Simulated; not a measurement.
# B2Lu, r2SCAN: a self-consistent calculation at fixed positions

Program: an electronic-structure code (development build), plane waves with its own PAW datasets. The cell is a known structure type with other elements put in, at an estimated volume, with no exact symmetry. It was generated, and needn't be a real material.

## Input

Lengths are in Å, energies in eV and positions fractional. Keys for the starting density, mixing and convergence are left out.

```yaml
crystal:
  lattice:
    - [3.37776941, -0.02852332, -0.05374947]
    - [-1.71358676, 2.82385048, 0.05055236]
    - [-0.06140212, 0.03123324, 3.87112617]
  atoms:
    - { symbol: B, position: [0.332204, 0.657093, 0.496908] }
    - { symbol: B, position: [0.710148, 0.310963, 0.463515] }
    - { symbol: Lu, position: [0.973451, 0.9276, 0.981153] }
kpoints:
  mp_grid: { grid: [6, 6, 5], shift: [0.5, 0.0, 0.5] }
magnetization:
  spin_polarized: true
scf:
  occupations: { method: fermi_dirac }
hamiltonian:
  pseudopotentials: { kind: paw }
  xc: r2scan
basis:
  ecutwfc: 500
```

## Result

- Free energy: -15058.7006 eV per cell, -5019.5669 eV per atom (its zero depends on the PAW datasets)
- Energy extrapolated to zero smearing: -15058.6828 eV per cell
- Valence electrons: 31
- k-points at the start of the run: 90
- Spin: collinear, with every site's spin moment under 0.01 μB

Electrons near each atom are the smooth valence density's integral over a sphere (radii in Å: B 1.15, Lu 1.40). The spheres may overlap, only waves up to 11 Å⁻¹ are summed, and the values aren't ionic charges.

| Atom | Electrons |
|---|---|
| B 1 | 2.95 |
| B 2 | 2.96 |
| Lu 3 | 23.05 |

Long-wave Fourier components of the smooth valence density, as the integral over the cell of the density times exp(-iG·r), in electrons:

| h k l | d, Å | Re | Im |
|---|---|---|---|
| 0 0 1 | 3.869 | 15.6 | 1.84 |
| 1 -1 0 | 2.916 | 14.5 | -4.40 |
| 1 0 0 | 2.873 | 15.5 | 2.93 |
| 0 1 0 | 2.809 | 13.7 | 7.15 |
| 1 -1 -1 | 2.369 | 14.7 | -6.24 |
| 1 0 -1 | 2.327 | 14.8 | 0.58 |
| 0 1 1 | 2.291 | 12.5 | 7.84 |
| 1 -1 1 | 2.290 | 14.9 | -2.49 |
| 1 0 1 | 2.286 | 14.4 | 3.98 |
| 0 1 -1 | 2.256 | 14.1 | 4.60 |
| 0 0 2 | 1.935 | 12.4 | 3.01 |
| 2 -1 0 | 1.688 | 10.4 | -1.34 |
| 1 -2 0 | 1.649 | 7.53 | -6.77 |
| 1 -1 -2 | 1.639 | 8.32 | -4.83 |

This state isn't known to be the ground state.
